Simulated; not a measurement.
# NaCoO2, r2SCANh: a self-consistent calculation at fixed positions

Program: an electronic-structure code (development build), plane waves with its own PAW datasets. The cell is a known structure type with other elements put in, then strained and with its atoms displaced. It was generated, and needn't be a real material.

## Input

Lengths are in Å, energies in eV and positions fractional. Keys for the starting density, mixing and convergence are left out.

```yaml
crystal:
  lattice:
    - [1.505349, 2.62931, -0.03328]
    - [-1.543726, 2.651467, -0.055262]
    - [0.049362, -1.845301, 5.098143]
  atoms:
    - { symbol: Na, position: [0.538168, 0.499541, 0.508683] }
    - { symbol: Co, position: [0.028174, 0.945344, 0.987622], spin: 3.0 }
    - { symbol: O, position: [0.244478, 0.295759, 0.775501] }
    - { symbol: O, position: [0.731436, 0.736844, 0.223553] }
kpoints:
  mp_grid: { grid: [7, 7, 4], shift: [0, 0, 0] }
magnetization:
  spin_polarized: true
scf:
  occupations: { method: fermi_dirac }
hamiltonian:
  pseudopotentials: { kind: paw }
  xc: r2scanh
basis:
  ecutwfc: 500
```

## Result

- Free energy: -7756.1465 eV per cell, -1939.0366 eV per atom (its zero depends on the PAW datasets)
- Energy extrapolated to zero smearing: -7756.1465 eV per cell
- Valence electrons: 38
- k-points at the start of the run: 99
- Spin: collinear
- Total spin moment of the cell: about 4.0 μB

Electrons near each atom are the smooth valence density's integral over a sphere (radii in Å: Na 1.40, Co 1.39, O 0.95). The spheres may overlap, only waves up to 11 Å⁻¹ are summed, and the values aren't ionic charges. The spin moments are the program's own, from other spheres that don't overlap.

| Atom | Electrons | Spin moment, μB |
|---|---|---|
| Na 1 | 8.80 | 0.00 |
| Co 2 | 16.58 | 2.92 |
| O 3 | 5.74 | 0.40 |
| O 4 | 5.68 | 0.42 |

Long-wave Fourier components of the smooth valence density, as the integral over the cell of the density times exp(-iG·r), in electrons:

| h k l | d, Å | Re | Im |
|---|---|---|---|
| 0 0 1 | 5.066 | 8.67 | 1.55 |
| 1 1 -1 | 2.615 | 5.70 | 2.16 |
| 0 1 0 | 2.604 | 2.99 | 4.00 |
| 1 0 0 | 2.584 | 4.75 | -0.55 |
| 0 0 2 | 2.533 | 9.70 | 1.03 |
| 0 1 -1 | 2.530 | 9.09 | 4.18 |
| 1 0 -1 | 2.484 | 9.02 | -4.51 |
| 1 1 0 | 2.468 | 9.26 | 0.62 |
| 1 1 -2 | 2.202 | 22.7 | -0.84 |
| 1 0 1 | 2.155 | 21.9 | -2.11 |
| 0 1 1 | 2.148 | 21.1 | 3.23 |
| 0 1 -2 | 2.030 | 3.22 | 1.33 |
| 1 0 -2 | 1.991 | 2.01 | -2.52 |
| 1 1 1 | 1.961 | 1.82 | 3.83 |

This state isn't known to be the ground state. A hybrid can settle in a wrong state on a partly filled d or f shell, so these values are doubtful.
